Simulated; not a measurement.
# Zr4Ga6, a composed functional: a self-consistent calculation at fixed positions

Program: an electronic-structure code (development build), plane waves with its own PAW datasets. The cell is strained, with displaced atoms. It was generated, and needn't be a real material.

## Input

Lengths are in Å, energies in eV and positions fractional. Keys for the starting density, mixing and convergence are left out.

```yaml
crystal:
  lattice:
    - [-4.583693, 0.113982, 2.722128]
    - [4.584347, -0.030067, 2.723251]
    - [-0.104576, 6.871793, 2.827679]
  atoms:
    - { symbol: Zr, position: [0.749409, 0.094239, 0.142295] }
    - { symbol: Zr, position: [0.228991, 0.846912, 0.888302] }
    - { symbol: Zr, position: [0.869932, 0.988444, 0.602061] }
    - { symbol: Zr, position: [0.644826, 0.471382, 0.397042] }
    - { symbol: Ga, position: [0.547244, 0.460722, 0.014864] }
    - { symbol: Ga, position: [0.269109, 0.749252, 0.491993] }
    - { symbol: Ga, position: [0.196456, 0.593072, 0.261351] }
    - { symbol: Ga, position: [0.800199, 0.401735, 0.778798] }
    - { symbol: Ga, position: [0.354361, 0.449095, 0.713722] }
    - { symbol: Ga, position: [0.241926, 0.073137, 0.257738] }
kpoints:
  mp_grid: { grid: [4, 4, 3], shift: [0.0, 0.5, 0.5] }
magnetization:
  spin_polarized: false
scf:
  occupations: { method: fermi_dirac, width: 0.0433 }
  lower_state_search: "off"
hamiltonian:
  pseudopotentials: { kind: paw }
  xc: { exchange: r2scan, correlation: pbesol }
basis:
  ecutwfc: 500
```

## Result

- Free energy: -39581.3167 eV per cell, -3958.1317 eV per atom (its zero depends on the PAW datasets)
- Energy extrapolated to zero smearing: -39581.3015 eV per cell
- Valence electrons: 126
- k-points at the start of the run: 24
- Spin: not polarised

Electrons near each atom are the smooth valence density's integral over a sphere (radii in Å: Zr 1.40, Ga 1.40). The spheres may overlap, only waves up to 11 Å⁻¹ are summed, and the values aren't ionic charges.

| Atom | Electrons |
|---|---|
| Zr 1 | 10.13 |
| Zr 2 | 9.95 |
| Zr 3 | 10.05 |
| Zr 4 | 10.20 |
| Ga 5 | 12.78 |
| Ga 6 | 12.88 |
| Ga 7 | 12.86 |
| Ga 8 | 12.71 |
| Ga 9 | 12.63 |
| Ga 10 | 13.00 |

Long-wave Fourier components of the smooth valence density, as its integral over the cell times exp(-iG·r), in electrons:

| h k l | d, Å | Re | Im |
|---|---|---|---|
| 0 0 1 | 6.825 | -4.21 | -3.62 |
| 1 -1 0 | 4.582 | -5.46 | -8.10 |
| 1 0 1 | 4.484 | -17.5 | 8.69 |
| 0 1 1 | 4.443 | -0.01 | -21.6 |
| 0 1 0 | 4.415 | -17.0 | 0.99 |
| 1 0 0 | 4.369 | -9.10 | -13.9 |
| 1 -1 1 | 3.860 | -0.21 | -3.73 |
| 1 -1 -1 | 3.751 | 3.43 | -11.6 |
| 0 0 2 | 3.413 | -14.6 | 0.77 |
| 1 0 2 | 3.333 | -1.45 | 8.89 |
| 0 1 2 | 3.280 | -3.19 | 4.26 |
| 0 1 -1 | 3.246 | -4.77 | 0.34 |
| 1 0 -1 | 3.195 | 4.83 | 8.01 |
| 1 -1 2 | 2.779 | 22.2 | -13.2 |

This state isn't known to be the ground state.
